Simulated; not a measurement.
# YIr2Si2, PBE: a self-consistent calculation at fixed positions

Program: an electronic-structure code (development build), plane waves with its own PAW datasets. The cell matches entry 1538248 of the Crystallography Open Database, at 0.998 times its volume per atom.

## Input

Lengths are in Å, energies in eV and positions fractional. Keys for the starting density, mixing and convergence are left out.

```yaml
crystal:
  lattice:
    - [0.0, 4.047313, 0.0]
    - [4.047313, 0.0, 0.0]
    - [2.023657, 2.023657, -4.949214]
  atoms:
    - { symbol: "Y", position: [0.0, 0.0, 0.0] }
    - { symbol: Ir, position: [0.75, 0.25, 0.5] }
    - { symbol: Ir, position: [0.25, 0.75, 0.5] }
    - { symbol: Si, position: [0.375, 0.375, 0.25] }
    - { symbol: Si, position: [0.625, 0.625, 0.75] }
kpoints:
  mp_grid: { grid: [5, 5, 4], shift: [0.0, 0.0, 0.5] }
magnetization:
  spin_polarized: false
scf:
  occupations: { method: fermi_dirac }
  lower_state_search: "off"
hamiltonian:
  pseudopotentials: { kind: paw }
  xc: pbe
basis:
  ecutwfc: 420
```

## Result

- Free energy: -28996.2845 eV per cell, -5799.2569 eV per atom (its zero depends on the PAW datasets)
- Energy extrapolated to zero smearing: -28996.2587 eV per cell
- Valence electrons: 53
- k-points at the start of the run: 30
- Spin: not polarised

Electrons near each atom are the smooth valence density's integral over a sphere (radii in Å: Y 1.40, Ir 1.40, Si 1.40). The spheres may overlap, only waves up to 11 Å⁻¹ are summed, and the values aren't ionic charges.

| Atom | Electrons |
|---|---|
| Y 1 | 8.90 |
| Ir 2 | 16.37 |
| Ir 3 | 16.37 |
| Si 4 | 4.16 |
| Si 5 | 4.16 |

Long-wave Fourier components of the smooth valence density, as its integral over the cell times exp(-iG·r), in electrons:

| h k l | d, Å | Re | Im |
|---|---|---|---|
| 0 0 1 | 4.949 | -19.6 | 0.00 |
| 0 1 0 | 3.746 | 4.05 | 0.00 |
| 0 1 1 | 3.746 | 4.05 | 0.00 |
| 1 0 0 | 3.746 | 4.05 | 0.00 |
| 1 0 1 | 3.746 | 4.05 | 0.00 |
| 1 1 1 | 2.862 | -12.2 | 0.00 |
| 1 -1 0 | 2.862 | -12.2 | 0.00 |
| 0 1 2 | 2.557 | 5.13 | 0.00 |
| 1 0 2 | 2.557 | 5.13 | 0.00 |
| 0 1 -1 | 2.557 | 5.13 | 0.00 |
| 1 0 -1 | 2.557 | 5.13 | 0.00 |
| 1 1 0 | 2.478 | 20.0 | 0.00 |
| 1 1 2 | 2.478 | 20.0 | 0.00 |
| 1 -1 1 | 2.478 | 20.0 | 0.00 |

This state isn't known to be the ground state.
